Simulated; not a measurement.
# Pb2Rh3S2, r2SCAN: a self-consistent calculation at fixed positions

Program: an electronic-structure code (development build), plane waves with its own PAW datasets. The cell is a known structure type with other elements put in, then strained and with its atoms displaced. It was generated, and needn't be a real material.

## Input

Lengths are in Å, energies in eV and positions fractional. Keys for the starting density, mixing and convergence are left out.

```yaml
crystal:
  lattice:
    - [2.791441, -1.502301, -4.497224]
    - [0.123745, 3.274967, -4.517031]
    - [2.689508, 1.586338, 4.405091]
  atoms:
    - { symbol: Pb, position: [0.011071, 0.01194, 0.006704] }
    - { symbol: Pb, position: [0.470539, 0.489594, 0.476804] }
    - { symbol: Rh, position: [0.51919, 0.989525, 0.523048] }
    - { symbol: Rh, position: [0.010366, 0.489308, 0.499453] }
    - { symbol: Rh, position: [0.988525, 0.004833, 0.504765] }
    - { symbol: S, position: [0.291522, 0.281051, 0.850154] }
    - { symbol: S, position: [0.7135, 0.710541, 0.12711] }
kpoints:
  mp_grid: { grid: [4, 4, 4], shift: [0.5, 0.5, 0.5] }
magnetization:
  spin_polarized: false
scf:
  occupations: { method: fermi_dirac }
  lower_state_search: "off"
hamiltonian:
  pseudopotentials: { kind: paw }
  xc: r2scan
total_charge: 2
basis:
  ecutwfc: 500
```

## Result

- Free energy: -44933.1905 eV per cell, -6419.0272 eV per atom (its zero depends on the PAW datasets)
- Energy extrapolated to zero smearing: -44933.1329 eV per cell
- Valence electrons: 89
- k-points at the start of the run: 32
- Spin: not polarised

Electrons near each atom are the smooth valence density's integral over a sphere (radii in Å: Pb 1.40, Rh 1.40, S 1.32). The spheres may overlap, only waves up to 11 Å⁻¹ are summed, and the values aren't ionic charges.

| Atom | Electrons |
|---|---|
| Pb 1 | 11.97 |
| Pb 2 | 12.00 |
| Rh 3 | 16.54 |
| Rh 4 | 16.57 |
| Rh 5 | 16.44 |
| S 6 | 5.66 |
| S 7 | 5.40 |

Long-wave Fourier components of the smooth valence density, as its integral over the cell times exp(-iG·r), in electrons:

| h k l | d, Å | Re | Im |
|---|---|---|---|
| 0 1 0 | 4.572 | 11.9 | -1.92 |
| 0 0 1 | 4.478 | -35.3 | 0.81 |
| 1 1 -1 | 4.470 | 11.7 | -1.78 |
| 1 0 0 | 4.458 | 11.8 | -0.79 |
| 1 1 0 | 3.997 | -0.94 | 2.14 |
| 1 0 -1 | 3.863 | -0.45 | 0.59 |
| 0 1 -1 | 3.822 | -0.24 | -2.57 |
| 0 1 1 | 2.807 | 6.31 | 3.09 |
| 1 2 -1 | 2.787 | 7.85 | 0.24 |
| 2 1 -1 | 2.749 | 7.64 | -1.38 |
| 1 0 1 | 2.738 | 5.41 | -0.74 |
| 1 -1 0 | 2.735 | 8.00 | 4.82 |
| 1 1 -2 | 2.700 | 6.18 | -2.21 |
| 1 2 0 | 2.421 | 10.9 | -2.35 |

This state isn't known to be the ground state.
